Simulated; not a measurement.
# Nb6Co6S2, PBEsol: a self-consistent calculation at fixed positions

Program: an electronic-structure code (development build), plane waves with its own PAW datasets. The cell is a known structure type with other elements put in, at an estimated volume. It was generated, and needn't be a real material.

## Input

Lengths are in Å, energies in eV and positions fractional. Keys for the starting density, mixing and convergence are left out.

```yaml
crystal:
  lattice:
    - [3.595514, 0.0, 0.0]
    - [1.797757, -15.809601, 0.0]
    - [0.0, 0.0, -3.445513]
  atoms:
    - { symbol: Nb, position: [0.21243, 0.57514, 0.75] }
    - { symbol: Nb, position: [0.78757, 0.42486, 0.25] }
    - { symbol: Co, position: [0.9844, 0.0312, 0.75] }
    - { symbol: Co, position: [0.0156, 0.9688, 0.25] }
    - { symbol: Nb, position: [0.63817, 0.72366, 0.25] }
    - { symbol: Nb, position: [0.36183, 0.27634, 0.75] }
    - { symbol: Nb, position: [0.5469, 0.9062, 0.75] }
    - { symbol: Nb, position: [0.4531, 0.0938, 0.25] }
    - { symbol: Co, position: [0.9209, 0.1582, 0.75] }
    - { symbol: Co, position: [0.0791, 0.8418, 0.25] }
    - { symbol: Co, position: [0.1129, 0.7742, 0.75] }
    - { symbol: Co, position: [0.8871, 0.2258, 0.25] }
    - { symbol: S, position: [0.7122, 0.5756, 0.25] }
    - { symbol: S, position: [0.2878, 0.4244, 0.75] }
kpoints:
  mp_grid: { grid: [5, 2, 5], shift: [0.5, 0.0, 0.0] }
magnetization:
  spin_polarized: false
scf:
  occupations: { method: gaussian, width: 0.0912 }
  lower_state_search: "off"
hamiltonian:
  pseudopotentials: { kind: paw }
  xc: pbesol
total_charge: -1
basis:
  ecutwfc: 420
```

## Result

- Free energy: -59282.1776 eV per cell, -4234.4413 eV per atom (its zero depends on the PAW datasets)
- Energy extrapolated to zero smearing: -59282.1578 eV per cell
- Valence electrons: 193
- k-points at the start of the run: 18
- Spin: not polarised

Electrons near each atom are the smooth valence density's integral over a sphere (radii in Å: Nb 1.40, Co 1.39, S 1.32). The spheres may overlap, only waves up to 11 Å⁻¹ are summed, and the values aren't ionic charges.

| Atom | Electrons |
|---|---|
| Nb 1 | 11.61 |
| Nb 2 | 11.61 |
| Co 3 | 18.32 |
| Co 4 | 18.32 |
| Nb 5 | 11.59 |
| Nb 6 | 11.59 |
| Nb 7 | 11.48 |
| Nb 8 | 11.48 |
| Co 9 | 18.21 |
| Co 10 | 18.21 |
| Co 11 | 17.72 |
| Co 12 | 17.72 |
| S 13 | 5.98 |
| S 14 | 5.98 |

Long-wave Fourier components of the smooth valence density, as its integral over the cell times exp(-iG·r), in electrons:

| h k l | d, Å | Re | Im |
|---|---|---|---|
| 0 1 0 | 15.810 | 40.4 | 0.00 |
| 0 2 0 | 7.905 | -7.49 | 0.00 |
| 0 3 0 | 5.270 | -16.9 | 0.00 |
| 0 4 0 | 3.952 | 18.0 | 0.00 |
| 1 0 0 | 3.572 | 48.4 | 0.00 |
| 1 1 0 | 3.572 | 48.4 | 0.00 |
| 1 2 0 | 3.403 | 11.1 | 0.00 |
| 1 -1 0 | 3.403 | 11.1 | 0.00 |
| 0 1 1 | 3.366 | 3.60 | 0.00 |
| 0 1 -1 | 3.366 | -3.60 | 0.00 |
| 0 5 0 | 3.162 | 28.5 | 0.00 |
| 0 2 1 | 3.159 | 15.1 | 0.00 |
| 0 2 -1 | 3.159 | -15.1 | 0.00 |
| 1 3 0 | 3.126 | -9.60 | 0.00 |

This state isn't known to be the ground state.
